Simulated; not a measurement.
# Se4TiZr, r2SCAN: a self-consistent calculation at fixed positions

Program: an electronic-structure code (development build), plane waves with its own PAW datasets. The cell is disordered. It was generated, and needn't be a real material.

## Input

Lengths are in Å, energies in eV and positions fractional. Keys for the starting density, mixing and convergence are left out.

```yaml
crystal:
  lattice:
    - [6.044681, 0.303742, 0.690747]
    - [0.849578, 3.839918, 0.157477]
    - [0.129053, 0.396586, 6.444036]
  atoms:
    - { symbol: Se, position: [0.149586, 0.203499, 0.535877] }
    - { symbol: Se, position: [0.805035, 0.950249, 0.4405] }
    - { symbol: Ti, position: [0.013018, 0.35922, 0.983483] }
    - { symbol: Se, position: [0.600811, 0.95898, 0.062116] }
    - { symbol: Se, position: [0.235563, 0.722397, 0.243837] }
    - { symbol: Zr, position: [0.489088, 0.535997, 0.704258] }
kpoints:
  mp_grid: { grid: [3, 5, 3], shift: [0.5, 0.5, 0.5] }
magnetization:
  spin_polarized: false
scf:
  occupations: { method: fermi_dirac }
  lower_state_search: "off"
hamiltonian:
  pseudopotentials: { kind: paw }
  xc: r2scan
total_charge: 2
basis:
  ecutwfc: 500
```

## Result

- Free energy: -28630.8152 eV per cell, -4771.8025 eV per atom (its zero depends on the PAW datasets)
- Energy extrapolated to zero smearing: -28630.7084 eV per cell
- Valence electrons: 86
- k-points at the start of the run: 23
- Spin: not polarised

Electrons near each atom are the smooth valence density's integral over a sphere (radii in Å: Se 1.40, Ti 1.40, Zr 1.40). The spheres may overlap, only waves up to 11 Å⁻¹ are summed, and the values aren't ionic charges.

| Atom | Electrons |
|---|---|
| Se 1 | 14.77 |
| Se 2 | 14.70 |
| Ti 3 | 10.12 |
| Se 4 | 14.69 |
| Se 5 | 14.72 |
| Zr 6 | 9.40 |

Long-wave Fourier components of the smooth valence density, as its integral over the cell times exp(-iG·r), in electrons:

| h k l | d, Å | Re | Im |
|---|---|---|---|
| 0 0 1 | 6.381 | -6.13 | -11.5 |
| 1 0 0 | 5.832 | 3.63 | -5.28 |
| 1 0 1 | 4.570 | -12.8 | 1.01 |
| 1 0 -1 | 4.082 | -7.56 | 8.22 |
| 0 1 0 | 3.783 | 12.8 | 2.36 |
| 1 1 0 | 3.628 | -5.37 | 3.15 |
| 0 1 1 | 3.361 | 9.13 | -7.66 |
| 1 1 1 | 3.360 | 2.22 | -6.17 |
| 0 0 2 | 3.191 | 17.3 | -7.94 |
| 0 1 -1 | 3.157 | -21.1 | 15.7 |
| 1 1 -1 | 2.982 | -20.8 | 0.79 |
| 1 0 2 | 2.942 | 5.59 | 24.7 |
| 2 0 0 | 2.916 | -6.47 | -15.9 |
| 1 -1 0 | 2.856 | 0.59 | 27.9 |

This state isn't known to be the ground state.
